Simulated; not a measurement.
# I2Tm2O2, PBE: a self-consistent calculation at fixed positions

Program: an electronic-structure code (development build), plane waves with its own PAW datasets. The cell is strained, with displaced atoms. It was generated, and needn't be a real material.

## Input

Lengths are in Å, energies in eV and positions fractional. Keys for the starting density, mixing and convergence are left out.

```yaml
crystal:
  lattice:
    - [3.897553, 0.067779, 0.099094]
    - [0.067779, 4.005131, 0.137815]
    - [0.233675, 0.324984, 8.994658]
  atoms:
    - { symbol: I, position: [0.999536, 0.478602, 0.684583] }
    - { symbol: I, position: [0.493237, 0.001265, 0.328458] }
    - { symbol: Tm, position: [0.984968, 0.505005, 0.127449] }
    - { symbol: Tm, position: [0.501221, 0.000548, 0.878544] }
    - { symbol: O, position: [0.004839, 0.994679, 7.6e-05] }
    - { symbol: O, position: [0.497858, 0.517746, 0.997705] }
kpoints:
  mp_grid: { grid: [5, 5, 2], shift: [0.0, 0.0, 0.0] }
magnetization:
  spin_polarized: false
scf:
  occupations: { method: fermi_dirac }
  lower_state_search: "off"
hamiltonian:
  pseudopotentials: { kind: paw }
  xc: pbe
basis:
  ecutwfc: 420
```

## Result

- Free energy: -41991.8219 eV per cell, -6998.6370 eV per atom (its zero depends on the PAW datasets)
- Energy extrapolated to zero smearing: -41991.3839 eV per cell
- Valence electrons: 92
- k-points at the start of the run: 26
- Spin: not polarised

Electrons near each atom are the smooth valence density's integral over a sphere (radii in Å: I 1.40, Tm 1.40, O 0.95). The spheres may overlap, only waves up to 11 Å⁻¹ are summed, and the values aren't ionic charges.

| Atom | Electrons |
|---|---|
| I 1 | 15.14 |
| I 2 | 15.12 |
| Tm 3 | 20.89 |
| Tm 4 | 20.97 |
| O 5 | 5.70 |
| O 6 | 5.69 |

Long-wave Fourier components of the smooth valence density, as its integral over the cell times exp(-iG·r), in electrons:

| h k l | d, Å | Re | Im |
|---|---|---|---|
| 0 0 1 | 8.970 | 28.6 | 0.08 |
| 0 0 2 | 4.485 | -5.15 | 1.48 |
| 0 1 0 | 3.996 | 0.15 | -0.54 |
| 1 0 0 | 3.892 | -0.07 | 1.13 |
| 0 1 1 | 3.748 | 1.41 | 4.91 |
| 1 0 1 | 3.637 | 0.95 | -2.01 |
| 0 1 -1 | 3.560 | -2.18 | -1.58 |
| 1 0 -1 | 3.507 | -0.27 | 4.57 |
| 0 1 2 | 3.092 | 2.09 | 49.7 |
| 1 0 2 | 3.015 | -0.74 | -47.5 |
| 0 0 3 | 2.990 | 6.56 | -0.98 |
| 0 1 -2 | 2.886 | 2.74 | -44.2 |
| 1 0 -2 | 2.870 | -4.09 | 45.8 |
| 1 1 0 | 2.833 | -40.7 | -2.84 |

This state isn't known to be the ground state.
